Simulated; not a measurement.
# Fe2Nb2O8, PBE +U: a self-consistent calculation at fixed positions

Program: an electronic-structure code (development build), plane waves with its own PAW datasets. The cell matches entry 2002235 of the Crystallography Open Database, at 0.978 times its volume per atom.

## Input

Lengths are in Å, energies in eV and positions fractional. Keys for the starting density, mixing and convergence are left out.

```yaml
crystal:
  lattice:
    - [4.95528495, 0.0, 0.0]
    - [0.0, 5.56576176, 0.0]
    - [-0.00482426, 0.0, 4.6028959]
  atoms:
    - { symbol: Fe, position: [0.25, 0.6687, 0.5] }
    - { symbol: Fe, position: [0.75, 0.3313, 0.5] }
    - { symbol: Nb, position: [0.25, 0.1824, 0.0] }
    - { symbol: Nb, position: [0.75, 0.8176, 0.0] }
    - { symbol: O, position: [0.919, 0.116, 0.767] }
    - { symbol: O, position: [0.581, 0.116, 0.233] }
    - { symbol: O, position: [0.081, 0.884, 0.233] }
    - { symbol: O, position: [0.419, 0.884, 0.767] }
    - { symbol: O, position: [0.418, 0.384, 0.738] }
    - { symbol: O, position: [0.082, 0.384, 0.262] }
    - { symbol: O, position: [0.582, 0.616, 0.262] }
    - { symbol: O, position: [0.918, 0.616, 0.738] }
kpoints:
  mp_grid: { grid: [4, 3, 4], shift: [0.0, 0.0, 0.5] }
magnetization:
  spin_polarized: true
scf:
  occupations: { method: gaussian, width: 0.0145 }
hamiltonian:
  pseudopotentials: { kind: paw }
  xc: pbe
  hubbard:
    projectors: all-electron-ortho-atomic
    sites:
      - { species: Fe, l: d, u_eff: 2.99 }
      - { species: Nb, l: d, u_eff: 1.19 }
basis:
  ecutwfc: 420
```

## Result

- Free energy: -22604.5440 eV per cell, -1883.7120 eV per atom (its zero depends on the PAW datasets)
- Energy extrapolated to zero smearing: -22604.5440 eV per cell
- Valence electrons: 106
- k-points at the start of the run: 24 (the crystal's symmetry wasn't imposed)
- Spin: collinear
- Total spin moment of the cell: about 0.0 μB

Electrons near each atom are the smooth valence density's integral over a sphere (radii in Å: Fe 1.40, Nb 1.40, O 0.95). The spheres may overlap, only waves up to 11 Å⁻¹ are summed, and the values aren't ionic charges. The spin moments are the program's own, from other spheres that don't overlap.

| Atom | Electrons | Spin moment, μB |
|---|---|---|
| Fe 1 | 15.92 | -3.79 |
| Fe 2 | 15.92 | 3.79 |
| Nb 3 | 12.22 | 0.01 |
| Nb 4 | 12.22 | -0.01 |
| O 5 | 5.79 | 0.10 |
| O 6 | 5.79 | 0.10 |
| O 7 | 5.79 | -0.10 |
| O 8 | 5.79 | -0.10 |
| O 9 | 5.81 | 0.02 |
| O 10 | 5.81 | 0.02 |
| O 11 | 5.81 | -0.02 |
| O 12 | 5.81 | -0.02 |

Long-wave Fourier components of the smooth valence density, as its integral over the cell times exp(-iG·r), in electrons:

| h k l | d, Å | Re | Im |
|---|---|---|---|
| 0 1 0 | 5.566 | -5.22 | 0.00 |
| 0 0 1 | 4.603 | -7.35 | 0.00 |
| 1 1 0 | 3.701 | 6.79 | 0.00 |
| 1 -1 0 | 3.701 | -6.79 | 0.00 |
| 0 1 1 | 3.547 | 20.8 | 0.00 |
| 0 1 -1 | 3.547 | 20.8 | 0.00 |
| 1 1 -1 | 2.885 | -29.5 | 0.00 |
| 1 -1 -1 | 2.885 | 29.5 | 0.00 |
| 1 1 1 | 2.883 | -29.4 | 0.00 |
| 1 -1 1 | 2.883 | 29.4 | 0.00 |
| 0 2 0 | 2.783 | -15.4 | 0.00 |
| 2 0 0 | 2.478 | -14.2 | 0.00 |
| 1 2 0 | 2.426 | -9.55 | 0.00 |
| 1 -2 0 | 2.426 | 9.55 | 0.00 |

This state isn't known to be the ground state.
